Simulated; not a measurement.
# Sb2V6, r2SCAN: a self-consistent calculation at fixed positions

Program: an electronic-structure code (development build), plane waves with its own PAW datasets. The cell matches entry 1538993 of the Crystallography Open Database, at 1.001 times its volume per atom.

## Input

Lengths are in Å, energies in eV and positions fractional. Keys for the starting density, mixing and convergence are left out.

```yaml
crystal:
  lattice:
    - [4.941779, 0.0, 0.0]
    - [0.0, 4.941779, 0.0]
    - [0.0, 0.0, 4.941779]
  atoms:
    - { symbol: Sb, position: [0.0, 0.0, 0.0] }
    - { symbol: Sb, position: [0.5, 0.5, 0.5] }
    - { symbol: V, position: [0.25, 0.0, 0.5] }
    - { symbol: V, position: [0.5, 0.75, 0.0] }
    - { symbol: V, position: [0.75, 0.0, 0.5] }
    - { symbol: V, position: [0.5, 0.25, 0.0] }
    - { symbol: V, position: [0.0, 0.5, 0.75] }
    - { symbol: V, position: [0.0, 0.5, 0.25] }
kpoints:
  mp_grid: { grid: [4, 4, 4], shift: [0.0, 0.0, 0.0] }
magnetization:
  spin_polarized: false
scf:
  occupations: { method: fermi_dirac }
  lower_state_search: "off"
hamiltonian:
  pseudopotentials: { kind: paw }
  xc: r2scan
basis:
  ecutwfc: 500
```

## Result

- Free energy: -30502.8737 eV per cell, -3812.8592 eV per atom (its zero depends on the PAW datasets)
- Energy extrapolated to zero smearing: -30502.7929 eV per cell
- Valence electrons: 108
- k-points at the start of the run: 10
- Spin: not polarised

Electrons near each atom are the smooth valence density's integral over a sphere (radii in Å: Sb 1.40, V 1.40). The spheres may overlap, only waves up to 11 Å⁻¹ are summed, and the values aren't ionic charges.

| Atom | Electrons |
|---|---|
| Sb 1 | 13.55 |
| Sb 2 | 13.55 |
| V 3 | 12.38 |
| V 4 | 12.38 |
| V 5 | 12.38 |
| V 6 | 12.38 |
| V 7 | 12.38 |
| V 8 | 12.38 |

Long-wave Fourier components of the smooth valence density, as its integral over the cell times exp(-iG·r), in electrons:

| h k l | d, Å | Re | Im |
|---|---|---|---|
| 0 1 1 | 3.494 | 1.35 | 0.00 |
| 0 1 -1 | 3.494 | 1.35 | 0.00 |
| 1 0 1 | 3.494 | 1.35 | 0.00 |
| 1 0 -1 | 3.494 | 1.35 | 0.00 |
| 1 1 0 | 3.494 | 1.35 | 0.00 |
| 1 -1 0 | 3.494 | 1.35 | 0.00 |
| 0 0 2 | 2.471 | 29.2 | 0.00 |
| 0 2 0 | 2.471 | 29.2 | 0.00 |
| 2 0 0 | 2.471 | 29.2 | 0.00 |
| 0 1 2 | 2.210 | 25.2 | 0.00 |
| 0 1 -2 | 2.210 | 25.2 | 0.00 |
| 0 2 1 | 2.210 | -25.2 | 0.00 |
| 0 2 -1 | 2.210 | -25.2 | 0.00 |
| 1 0 2 | 2.210 | -25.2 | 0.00 |

This state isn't known to be the ground state.
